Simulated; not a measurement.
# SiNd3N, r2SCAN: a self-consistent calculation at fixed positions

Program: an electronic-structure code (development build), plane waves with its own PAW datasets. The cell is a known structure type with other elements put in, at an estimated volume. It was generated, and needn't be a real material.

## Input

Lengths are in Å, energies in eV and positions fractional. Keys for the starting density, mixing and convergence are left out.

```yaml
crystal:
  lattice:
    - [4.77991613, 0.0, 0.0]
    - [0.0, 4.77991613, 0.0]
    - [0.0, 0.0, 4.77991613]
  atoms:
    - { symbol: Si, position: [0.0, 0.0, 0.0] }
    - { symbol: Nd, position: [0.5, 0.5, 0.0] }
    - { symbol: Nd, position: [0.0, 0.5, 0.5] }
    - { symbol: Nd, position: [0.5, 0.0, 0.5] }
    - { symbol: "N", position: [0.5, 0.5, 0.5] }
kpoints:
  mp_grid: { grid: [4, 4, 4], shift: [0.0, 0.0, 0.0] }
magnetization:
  spin_polarized: false
scf:
  occupations: { method: fermi_dirac }
  lower_state_search: standard
hamiltonian:
  pseudopotentials: { kind: paw }
  xc: r2scan
basis:
  ecutwfc: 500
```

## Result

- Free energy: -23056.3913 eV per cell, -4611.2783 eV per atom (its zero depends on the PAW datasets)
- Energy extrapolated to zero smearing: -23055.9825 eV per cell
- Valence electrons: 51
- k-points at the start of the run: 36 (the crystal's symmetry wasn't imposed)
- Spin: not polarised

Electrons near each atom are the smooth valence density's integral over a sphere (radii in Å: Si 1.40, Nd 1.40, N 1.02). The spheres may overlap, only waves up to 11 Å⁻¹ are summed, and the values aren't ionic charges.

| Atom | Electrons |
|---|---|
| Si 1 | 3.08 |
| Nd 2 | 11.67 |
| Nd 3 | 11.67 |
| Nd 4 | 11.67 |
| N 5 | 4.98 |

Long-wave Fourier components of the smooth valence density, as its integral over the cell times exp(-iG·r), in electrons:

| h k l | d, Å | Re | Im |
|---|---|---|---|
| 0 0 1 | 4.780 | -11.9 | 0.00 |
| 0 1 0 | 4.780 | -11.9 | 0.00 |
| 1 0 0 | 4.780 | -11.9 | 0.00 |
| 0 1 1 | 3.380 | -2.17 | 0.00 |
| 0 1 -1 | 3.380 | -2.17 | 0.00 |
| 1 0 1 | 3.380 | -2.17 | 0.00 |
| 1 0 -1 | 3.380 | -2.17 | 0.00 |
| 1 1 0 | 3.380 | -2.17 | 0.00 |
| 1 -1 0 | 3.380 | -2.17 | 0.00 |
| 1 1 1 | 2.760 | 15.0 | 0.00 |
| 1 1 -1 | 2.760 | 15.0 | 0.00 |
| 1 -1 1 | 2.760 | 15.0 | 0.00 |
| 1 -1 -1 | 2.760 | 15.0 | 0.00 |
| 0 0 2 | 2.390 | 17.0 | 0.00 |

This state isn't known to be the ground state.
